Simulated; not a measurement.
# Fe3Sn3, PBE: a self-consistent calculation at fixed positions

Program: an electronic-structure code (development build), plane waves with its own PAW datasets. The cell matches entry 1523159 of the Crystallography Open Database, at 0.983 times its volume per atom.

## Input

Lengths are in Å, energies in eV and positions fractional. Keys for the starting density, mixing and convergence are left out.

```yaml
crystal:
  lattice:
    - [5.26633079, 0.0, 0.0]
    - [-2.63316539, 4.56077966, 0.0]
    - [0.0, 0.0, 4.45505536]
  symmetry: { detect: false, time_reversal: true }
  atoms:
    - { symbol: Fe, position: [0.5, 0.0, 0.0], spin: 4.0 }
    - { symbol: Fe, position: [0.5, 0.5, 0.0], spin: -4.0 }
    - { symbol: Fe, position: [0.0, 0.5, 0.0], spin: -4.0 }
    - { symbol: Sn, position: [0.3333, 0.6667, 0.5] }
    - { symbol: Sn, position: [0.6666, 0.3333, 0.5] }
    - { symbol: Sn, position: [0.0, 0.0, 0.0] }
kpoints:
  mp_grid: { grid: [4, 4, 4], shift: [0.0, 0.0, 0.5] }
magnetization:
  spin_polarized: true
scf:
  occupations: { method: fermi_dirac }
  lower_state_search: standard
hamiltonian:
  pseudopotentials: { kind: paw }
  xc: pbe
basis:
  ecutwfc: 420
```

## Result

- Free energy: -31514.1067 eV per cell, -5252.3511 eV per atom (its zero depends on the PAW datasets)
- Energy extrapolated to zero smearing: -31514.0188 eV per cell
- Valence electrons: 90
- k-points at the start of the run: 32
- Spin: collinear
- Total spin moment of the cell: about -5.0 μB

Electrons near each atom are the smooth valence density's integral over a sphere (radii in Å: Fe 1.40, Sn 1.40). The spheres may overlap, only waves up to 11 Å⁻¹ are summed, and the values aren't ionic charges. The spin moments are the program's own, from other spheres that don't overlap.

| Atom | Electrons | Spin moment, μB |
|---|---|---|
| Fe 1 | 15.85 | -1.81 |
| Fe 2 | 15.85 | -1.81 |
| Fe 3 | 15.85 | -1.81 |
| Sn 4 | 12.40 | 0.06 |
| Sn 5 | 12.40 | 0.06 |
| Sn 6 | 12.40 | 0.07 |

Long-wave Fourier components of the smooth valence density, as its integral over the cell times exp(-iG·r), in electrons:

| h k l | d, Å | Re | Im |
|---|---|---|---|
| 0 1 0 | 4.561 | -13.7 | 0.00 |
| 1 0 0 | 4.561 | -13.7 | 0.00 |
| 1 -1 0 | 4.561 | -13.7 | 0.00 |
| 0 0 1 | 4.455 | 30.3 | 0.00 |
| 0 1 1 | 3.187 | 5.31 | 0.00 |
| 0 1 -1 | 3.187 | 5.31 | 0.00 |
| 1 0 1 | 3.187 | 5.31 | 0.00 |
| 1 0 -1 | 3.187 | 5.31 | 0.00 |
| 1 -1 1 | 3.187 | 5.31 | 0.00 |
| 1 -1 -1 | 3.187 | 5.31 | 0.00 |
| 1 1 0 | 2.633 | 11.0 | 0.00 |
| 1 -2 0 | 2.633 | 11.0 | 0.00 |
| 2 -1 0 | 2.633 | 11.0 | 0.01 |
| 0 2 0 | 2.280 | 28.2 | 0.00 |

This state isn't known to be the ground state.
